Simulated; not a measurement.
# Ta2Bi7Rb3, a composed functional: a self-consistent calculation at fixed positions

Program: an electronic-structure code (development build), plane waves with its own PAW datasets. The cell is a known structure type with other elements put in, at an estimated volume. It was generated, and needn't be a real material.

## Input

Lengths are in Å, energies in eV and positions fractional. Keys for the starting density, mixing and convergence are left out.

```yaml
crystal:
  lattice:
    - [0.0, 5.361023, 0.0]
    - [5.361023, 0.0, 0.0]
    - [2.680512, 2.680512, -13.771794]
  atoms:
    - { symbol: Ta, position: [0.4, 0.4, 0.2] }
    - { symbol: Ta, position: [0.6, 0.6, 0.8] }
    - { symbol: Bi, position: [0.6, 0.1, 0.8] }
    - { symbol: Bi, position: [0.1, 0.6, 0.8] }
    - { symbol: Bi, position: [0.4, 0.9, 0.2] }
    - { symbol: Bi, position: [0.9, 0.4, 0.2] }
    - { symbol: Bi, position: [0.295, 0.295, 0.41] }
    - { symbol: Bi, position: [0.705, 0.705, 0.59] }
    - { symbol: Bi, position: [0.5, 0.5, 0.0] }
    - { symbol: Rb, position: [0.0, 0.0, 0.0] }
    - { symbol: Rb, position: [0.18, 0.18, 0.64] }
    - { symbol: Rb, position: [0.82, 0.82, 0.36] }
kpoints:
  mp_grid: { grid: [4, 4, 2], shift: [0.5, 0.5, 0.0] }
magnetization:
  spin_polarized: false
scf:
  occupations: { method: cold, width: 0.0111 }
  lower_state_search: "off"
hamiltonian:
  pseudopotentials: { kind: paw }
  xc:
    exchange: { pbe: { weight: 1.0, kappa: 1.117, mu: 0.2429 } }
    correlation: pbe
basis:
  ecutwfc: 420
```

## Result

- Free energy: -116928.0646 eV per cell, -9744.0054 eV per atom (its zero depends on the PAW datasets)
- Energy extrapolated to zero smearing: -116928.0647 eV per cell
- Valence electrons: 158
- k-points at the start of the run: 12
- Spin: not polarised

Electrons near each atom are the smooth valence density's integral over a sphere (radii in Å: Ta 1.40, Bi 1.40, Rb 1.40). The spheres may overlap, only waves up to 11 Å⁻¹ are summed, and the values aren't ionic charges.

| Atom | Electrons |
|---|---|
| Ta 1 | 11.35 |
| Ta 2 | 11.35 |
| Bi 3 | 13.03 |
| Bi 4 | 13.03 |
| Bi 5 | 13.03 |
| Bi 6 | 13.03 |
| Bi 7 | 12.84 |
| Bi 8 | 12.84 |
| Bi 9 | 12.94 |
| Rb 10 | 7.48 |
| Rb 11 | 7.53 |
| Rb 12 | 7.53 |

Long-wave Fourier components of the smooth valence density, as its integral over the cell times exp(-iG·r), in electrons:

| h k l | d, Å | Re | Im |
|---|---|---|---|
| 0 0 1 | 13.772 | 13.3 | 0.00 |
| 0 0 2 | 6.886 | -31.6 | 0.00 |
| 0 1 0 | 5.262 | -22.7 | 0.00 |
| 0 1 1 | 5.262 | -22.7 | 0.00 |
| 1 0 0 | 5.262 | -22.7 | 0.00 |
| 1 0 1 | 5.262 | -22.7 | 0.00 |
| 0 1 2 | 4.630 | 5.68 | 0.00 |
| 0 1 -1 | 4.630 | 5.68 | 0.00 |
| 1 0 2 | 4.630 | 5.68 | 0.00 |
| 1 0 -1 | 4.630 | 5.68 | 0.00 |
| 0 0 3 | 4.591 | -20.5 | 0.00 |
| 0 1 -2 | 3.842 | 1.43 | 0.00 |
| 1 0 -2 | 3.842 | 1.43 | 0.00 |
| 0 1 3 | 3.842 | 1.43 | 0.00 |

This state isn't known to be the ground state.
